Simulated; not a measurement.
# O9Ta2Os2Ca3, LDA: a self-consistent calculation at fixed positions

Program: an electronic-structure code (development build), plane waves with its own PAW datasets. The cell is a known structure type with other elements put in, at an estimated volume. It was generated, and needn't be a real material.

## Input

Lengths are in Å, energies in eV and positions fractional. Keys for the starting density, mixing and convergence are left out.

```yaml
crystal:
  lattice:
    - [2.782795, 4.819942, 0.0]
    - [-2.782795, 4.819942, 0.0]
    - [-2.782795, 1.606644, 7.660269]
  atoms:
    - { symbol: O, position: [0.1574, 0.0548, 0.312] }
    - { symbol: O, position: [0.7878, 0.8454, 0.312] }
    - { symbol: O, position: [0.3668, 0.4758, 0.312] }
    - { symbol: O, position: [0.2122, 0.9452, 0.688] }
    - { symbol: O, position: [0.6332, 0.1546, 0.688] }
    - { symbol: O, position: [0.8426, 0.5242, 0.688] }
    - { symbol: O, position: [0.2617, 0.7383, 0.0] }
    - { symbol: O, position: [0.0, 0.2617, 0.0] }
    - { symbol: O, position: [0.7383, 0.0, 0.0] }
    - { symbol: Ta, position: [0.06481, 0.87038, 0.19443] }
    - { symbol: Ta, position: [0.93519, 0.12962, 0.80557] }
    - { symbol: Os, position: [0.202, 0.596, 0.606] }
    - { symbol: Os, position: [0.798, 0.404, 0.394] }
    - { symbol: Ca, position: [0.36845, 0.2631, 0.10535] }
    - { symbol: Ca, position: [0.63155, 0.7369, 0.89465] }
    - { symbol: Ca, position: [0.5, 0.0, 0.5] }
kpoints:
  mp_grid: { grid: [4, 4, 3], shift: [0.0, 0.5, 0.5] }
magnetization:
  spin_polarized: false
scf:
  occupations: { method: fermi_dirac }
  lower_state_search: "off"
hamiltonian:
  pseudopotentials: { kind: paw }
  xc: lda
basis:
  ecutwfc: 420
```

## Result

- Free energy: -51921.7041 eV per cell, -3245.1065 eV per atom (its zero depends on the PAW datasets)
- Energy extrapolated to zero smearing: -51921.5091 eV per cell
- Valence electrons: 142
- k-points at the start of the run: 16
- Spin: not polarised

Electrons near each atom are the smooth valence density's integral over a sphere (radii in Å: O 0.95, Ta 1.40, Os 1.40, Ca 1.40). The spheres may overlap, only waves up to 11 Å⁻¹ are summed, and the values aren't ionic charges.

| Atom | Electrons |
|---|---|
| O 1 | 5.73 |
| O 2 | 5.73 |
| O 3 | 5.73 |
| O 4 | 5.73 |
| O 5 | 5.73 |
| O 6 | 5.73 |
| O 7 | 5.77 |
| O 8 | 5.77 |
| O 9 | 5.77 |
| Ta 10 | 12.41 |
| Ta 11 | 12.41 |
| Os 12 | 14.37 |
| Os 13 | 14.37 |
| Ca 14 | 8.81 |
| Ca 15 | 8.81 |
| Ca 16 | 8.84 |

Long-wave Fourier components of the smooth valence density, as its integral over the cell times exp(-iG·r), in electrons:

| h k l | d, Å | Re | Im |
|---|---|---|---|
| 0 0 1 | 7.660 | -5.70 | 0.00 |
| 1 0 0 | 4.717 | 12.7 | 0.00 |
| 0 1 1 | 4.717 | 12.7 | 0.00 |
| 1 1 0 | 4.717 | 12.7 | 0.00 |
| 1 0 -1 | 4.445 | 8.61 | 0.00 |
| 1 1 1 | 4.445 | 8.61 | 0.00 |
| 0 1 0 | 4.445 | 8.61 | 0.00 |
| 0 0 2 | 3.830 | -3.46 | 0.00 |
| 1 0 1 | 3.693 | -1.32 | 0.00 |
| 0 1 2 | 3.693 | -1.32 | 0.00 |
| 1 1 -1 | 3.693 | -1.32 | 0.00 |
| 0 1 -1 | 3.326 | 13.2 | 0.00 |
| 1 0 -2 | 3.326 | 13.2 | 0.00 |
| 1 1 2 | 3.326 | 13.2 | 0.00 |

This state isn't known to be the ground state.
